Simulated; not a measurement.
# Sr2F2Zn2SbP, PBE: a self-consistent calculation at fixed positions

Program: an electronic-structure code (development build), plane waves with its own PAW datasets. The cell is a crystal's, with a point defect. It was generated, and needn't be a real material.

## Input

Lengths are in Å, energies in eV and positions fractional. Keys for the starting density, mixing and convergence are left out.

```yaml
crystal:
  lattice:
    - [4.237225, 0.091884, -0.026187]
    - [0.091884, 3.920462, -0.062017]
    - [-0.058533, -0.138621, 9.544481]
  atoms:
    - { symbol: Sr, position: [0.308945, 0.210778, 0.353217] }
    - { symbol: Sr, position: [0.726226, 0.824084, 0.668985] }
    - { symbol: F, position: [0.240972, 0.799799, 0.493553] }
    - { symbol: F, position: [0.812671, 0.288484, 0.509139] }
    - { symbol: Zn, position: [0.273757, 0.774892, 0.001221] }
    - { symbol: Zn, position: [0.775546, 0.144592, 0.014419] }
    - { symbol: Sb, position: [0.761953, 0.758523, 0.181415] }
    - { symbol: P, position: [0.354071, 0.247496, 0.817124] }
kpoints:
  mp_grid: { grid: [4, 5, 2], shift: [0.5, 0.0, 0.0] }
magnetization:
  spin_polarized: false
scf:
  occupations: { method: fermi_dirac, width: 0.0343 }
  lower_state_search: "off"
hamiltonian:
  pseudopotentials: { kind: paw }
  xc: pbe
basis:
  ecutwfc: 420
```

## Result

- Free energy: -22589.8112 eV per cell, -2823.7264 eV per atom (its zero depends on the PAW datasets)
- Energy extrapolated to zero smearing: -22589.8112 eV per cell
- Valence electrons: 78
- k-points at the start of the run: 20
- Spin: not polarised

Electrons near each atom are the smooth valence density's integral over a sphere (radii in Å: Sr 1.40, F 0.96, Zn 1.40, Sb 1.40, P 1.39). The spheres may overlap, only waves up to 11 Å⁻¹ are summed, and the values aren't ionic charges.

| Atom | Electrons |
|---|---|
| Sr 1 | 8.16 |
| Sr 2 | 8.08 |
| F 3 | 6.73 |
| F 4 | 6.71 |
| Zn 5 | 11.27 |
| Zn 6 | 11.53 |
| Sb 7 | 13.47 |
| P 8 | 4.46 |

Long-wave Fourier components of the smooth valence density, as its integral over the cell times exp(-iG·r), in electrons:

| h k l | d, Å | Re | Im |
|---|---|---|---|
| 0 0 1 | 9.541 | 7.10 | -8.94 |
| 0 0 2 | 4.770 | 17.4 | -7.88 |
| 1 0 0 | 4.234 | -1.46 | 8.67 |
| 0 1 0 | 3.916 | 12.6 | 9.22 |
| 1 0 -1 | 3.886 | -3.66 | 5.85 |
| 1 0 1 | 3.854 | 1.11 | 3.05 |
| 0 1 -1 | 3.662 | 1.96 | 6.14 |
| 0 1 1 | 3.585 | 7.74 | 6.02 |
| 1 0 -2 | 3.184 | -15.6 | -3.89 |
| 0 0 3 | 3.180 | 4.28 | -2.38 |
| 1 0 2 | 3.149 | 23.1 | -9.88 |
| 0 1 -2 | 3.072 | -9.25 | -2.14 |
| 0 1 2 | 2.983 | 18.8 | -5.49 |
| 1 1 0 | 2.941 | 6.02 | 1.01 |

This state isn't known to be the ground state.
